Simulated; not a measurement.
# Se4Pr2, r2SCAN: a self-consistent calculation at fixed positions

Program: an electronic-structure code (development build), plane waves with its own PAW datasets. The cell is a known structure type with other elements put in, at an estimated volume. It was generated, and needn't be a real material.

## Input

Lengths are in Å, energies in eV and positions fractional. Keys for the starting density, mixing and convergence are left out.

```yaml
crystal:
  lattice:
    - [0.0, 4.168612, 4.168612]
    - [4.168612, 0.0, 4.168612]
    - [4.168612, 4.168612, 0.0]
  atoms:
    - { symbol: Se, position: [0.625, 0.625, 0.625] }
    - { symbol: Se, position: [0.125, 0.625, 0.625] }
    - { symbol: Se, position: [0.625, 0.625, 0.125] }
    - { symbol: Se, position: [0.625, 0.125, 0.625] }
    - { symbol: Pr, position: [0.0, 0.0, 0.0] }
    - { symbol: Pr, position: [0.25, 0.25, 0.25] }
kpoints:
  mp_grid: { grid: [4, 4, 4], shift: [0.0, 0.0, 0.0] }
magnetization:
  spin_polarized: false
scf:
  occupations: { method: fermi_dirac, width: 0.1222 }
  lower_state_search: standard
hamiltonian:
  pseudopotentials: { kind: paw }
  xc: r2scan
basis:
  ecutwfc: 500
```

## Result

- Free energy: -35810.2571 eV per cell, -5968.3762 eV per atom (its zero depends on the PAW datasets)
- Energy extrapolated to zero smearing: -35809.7554 eV per cell
- Valence electrons: 90
- k-points at the start of the run: 36 (the crystal's symmetry wasn't imposed)
- Spin: not polarised

Electrons near each atom are the smooth valence density's integral over a sphere (radii in Å: Se 1.40, Pr 1.40). The spheres may overlap, only waves up to 11 Å⁻¹ are summed, and the values aren't ionic charges.

| Atom | Electrons |
|---|---|
| Se 1 | 14.95 |
| Se 2 | 14.95 |
| Se 3 | 14.95 |
| Se 4 | 14.95 |
| Pr 5 | 10.34 |
| Pr 6 | 10.34 |

Long-wave Fourier components of the smooth valence density, as the integral over the cell of the density times exp(-iG·r), in electrons:

| h k l | d, Å | Re | Im |
|---|---|---|---|
| 0 0 1 | 4.814 | -10.3 | 10.3 |
| 0 1 0 | 4.814 | -10.3 | 10.3 |
| 1 0 0 | 4.814 | -10.3 | 10.3 |
| 1 1 1 | 4.814 | -10.3 | -10.3 |
| 0 1 1 | 4.169 | 0.00 | -0.02 |
| 1 2 1 | 2.948 | 10.8 | 0.01 |
| 2 1 1 | 2.948 | 10.8 | 0.00 |
| 0 1 -1 | 2.948 | 10.8 | 0.01 |
| 1 0 -1 | 2.948 | 10.8 | 0.01 |
| 1 1 2 | 2.948 | 10.8 | -0.01 |
| 1 -1 0 | 2.948 | 10.8 | -0.01 |
| 0 1 2 | 2.514 | 17.8 | 17.8 |
| 0 2 1 | 2.514 | 17.8 | 17.8 |
| 1 0 2 | 2.514 | 17.8 | 17.8 |

This state isn't known to be the ground state. Spin polarisation was switched off, and a magnetic state may lie much lower.
